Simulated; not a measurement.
# Sb2Rb2F12, a composed functional: a self-consistent calculation at fixed positions

Program: an electronic-structure code (development build), plane waves with its own PAW datasets. The cell is a known structure type with other elements put in, at an estimated volume. It was generated, and needn't be a real material.

## Input

Lengths are in Å, energies in eV and positions fractional. Keys for the starting density, mixing and convergence are left out.

```yaml
crystal:
  lattice:
    - [0.0, 5.32405, 0.0]
    - [5.075761, -2.662025, 0.0]
    - [2.105077, 0.0, -9.985001]
  atoms:
    - { symbol: Sb, position: [0.5, 0.5, 0.5] }
    - { symbol: Sb, position: [0.0, 0.5, 0.0] }
    - { symbol: Rb, position: [0.39029, 0.0, 0.25] }
    - { symbol: Rb, position: [0.60971, 0.0, 0.75] }
    - { symbol: F, position: [0.29637, 0.42352, 0.33685] }
    - { symbol: F, position: [0.87285, 0.57648, 0.16315] }
    - { symbol: F, position: [0.70363, 0.57648, 0.66315] }
    - { symbol: F, position: [0.12715, 0.42352, 0.83685] }
    - { symbol: F, position: [0.29432, 0.69816, 0.53766] }
    - { symbol: F, position: [0.59616, 0.30184, 0.96234] }
    - { symbol: F, position: [0.70568, 0.30184, 0.46234] }
    - { symbol: F, position: [0.40384, 0.69816, 0.03766] }
    - { symbol: F, position: [0.19287, 0.15744, 0.609] }
    - { symbol: F, position: [0.03543, 0.84256, 0.891] }
    - { symbol: F, position: [0.80713, 0.84256, 0.391] }
    - { symbol: F, position: [0.96457, 0.15744, 0.109] }
kpoints:
  mp_grid: { grid: [4, 4, 2], shift: [0.0, 0.0, 0.0] }
magnetization:
  spin_polarized: false
scf:
  occupations: { method: fermi_dirac }
  lower_state_search: "off"
hamiltonian:
  pseudopotentials: { kind: paw }
  xc: { exchange: r2scan, correlation: pbe }
basis:
  ecutwfc: 500
```

## Result

- Free energy: -29278.5643 eV per cell, -1829.9103 eV per atom (its zero depends on the PAW datasets)
- Energy extrapolated to zero smearing: -29278.5643 eV per cell
- Valence electrons: 132
- k-points at the start of the run: 14
- Spin: not polarised

Electrons near each atom are the smooth valence density's integral over a sphere (radii in Å: Sb 1.40, Rb 1.40, F 0.96). The spheres may overlap, only waves up to 11 Å⁻¹ are summed, and the values aren't ionic charges.

| Atom | Electrons |
|---|---|
| Sb 1 | 13.45 |
| Sb 2 | 13.45 |
| Rb 3 | 7.46 |
| Rb 4 | 7.46 |
| F 5 | 6.72 |
| F 6 | 6.72 |
| F 7 | 6.72 |
| F 8 | 6.72 |
| F 9 | 6.72 |
| F 10 | 6.72 |
| F 11 | 6.72 |
| F 12 | 6.72 |
| F 13 | 6.72 |
| F 14 | 6.72 |
| F 15 | 6.72 |
| F 16 | 6.72 |

Long-wave Fourier components of the smooth valence density, as the integral over the cell of the density times exp(-iG·r), in electrons:

| h k l | d, Å | Re | Im |
|---|---|---|---|
| 0 0 2 | 4.992 | 26.3 | 0.00 |
| 0 1 0 | 4.967 | -27.0 | 0.00 |
| 1 0 0 | 4.692 | -1.43 | 0.00 |
| 1 -1 0 | 4.692 | -1.43 | 0.00 |
| 1 0 1 | 4.416 | 27.7 | 0.00 |
| 1 -1 -1 | 4.416 | -27.7 | 0.00 |
| 1 0 -1 | 4.096 | 26.1 | 0.00 |
| 1 -1 1 | 4.096 | -26.1 | 0.00 |
| 0 1 2 | 3.952 | -25.2 | 0.00 |
| 1 0 2 | 3.599 | -1.75 | 0.00 |
| 1 -1 -2 | 3.599 | -1.75 | 0.00 |
| 1 0 -2 | 3.264 | -4.14 | 0.00 |
| 1 -1 2 | 3.264 | -4.14 | 0.00 |
| 0 1 -2 | 3.206 | -22.3 | 0.00 |

This state isn't known to be the ground state.
